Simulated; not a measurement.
# Cl8Nb2, BLYP: a self-consistent calculation at fixed positions

Program: an electronic-structure code (development build), plane waves with its own PAW datasets. The cell is strained, with displaced atoms. It was generated, and needn't be a real material.

## Input

Lengths are in Å, energies in eV and positions fractional. Keys for the starting density, mixing and convergence are left out.

```yaml
crystal:
  lattice:
    - [0.03047, 6.647415, 0.111194]
    - [3.822621, -3.234104, 4.320814]
    - [4.086762, 3.270456, -4.270664]
  atoms:
    - { symbol: Cl, position: [0.661804, 0.17837, 0.850713] }
    - { symbol: Cl, position: [0.343676, 0.812783, 0.147498] }
    - { symbol: Cl, position: [0.256565, 0.745436, 0.698415] }
    - { symbol: Cl, position: [0.210152, 0.244043, 0.298073] }
    - { symbol: Cl, position: [0.738275, 0.272483, 0.310201] }
    - { symbol: Cl, position: [0.767995, 0.747938, 0.706564] }
    - { symbol: Cl, position: [0.209361, 0.230683, 0.815011] }
    - { symbol: Cl, position: [0.776806, 0.755601, 0.199715] }
    - { symbol: Nb, position: [0.22323, 0.002067, 0.99833] }
    - { symbol: Nb, position: [0.77857, 0.995504, 0.005744] }
kpoints:
  mp_grid: { grid: [4, 3, 3], shift: [0.0, 0.0, 0.5] }
magnetization:
  spin_polarized: false
scf:
  occupations: { method: gaussian, width: 0.0141 }
  lower_state_search: "off"
hamiltonian:
  pseudopotentials: { kind: paw }
  xc: blyp
basis:
  ecutwfc: 420
```

## Result

- Free energy: -17817.7694 eV per cell, -1781.7769 eV per atom (its zero depends on the PAW datasets)
- Energy extrapolated to zero smearing: -17817.7694 eV per cell
- Valence electrons: 82
- k-points at the start of the run: 19
- Spin: not polarised

Electrons near each atom are the smooth valence density's integral over a sphere (radii in Å: Cl 1.28, Nb 1.40). The spheres may overlap, only waves up to 11 Å⁻¹ are summed, and the values aren't ionic charges.

| Atom | Electrons |
|---|---|
| Cl 1 | 6.41 |
| Cl 2 | 6.41 |
| Cl 3 | 6.32 |
| Cl 4 | 6.35 |
| Cl 5 | 6.27 |
| Cl 6 | 6.33 |
| Cl 7 | 6.39 |
| Cl 8 | 6.32 |
| Nb 9 | 11.88 |
| Nb 10 | 11.78 |

Long-wave Fourier components of the smooth valence density, as the integral over the cell of the density times exp(-iG·r), in electrons:

| h k l | d, Å | Re | Im |
|---|---|---|---|
| 0 0 1 | 5.913 | 24.9 | -0.29 |
| 0 1 0 | 5.792 | 25.8 | 0.39 |
| 1 0 0 | 5.367 | 1.20 | 0.34 |
| 1 -1 1 | 5.198 | 2.67 | 0.05 |
| 1 0 1 | 5.112 | 3.40 | -0.69 |
| 1 -1 0 | 5.062 | 3.74 | 0.10 |
| 0 1 -1 | 4.350 | 23.7 | -0.44 |
| 0 1 1 | 3.954 | 17.5 | 0.82 |
| 1 0 -1 | 3.364 | -1.80 | -0.39 |
| 1 1 0 | 3.333 | -0.75 | -1.68 |
| 2 -1 1 | 3.322 | -13.4 | -1.30 |
| 1 -1 2 | 3.293 | -0.08 | 0.35 |
| 1 -2 1 | 3.238 | 0.92 | -0.55 |
| 1 -1 -1 | 3.191 | 1.00 | 0.59 |

This state isn't known to be the ground state.
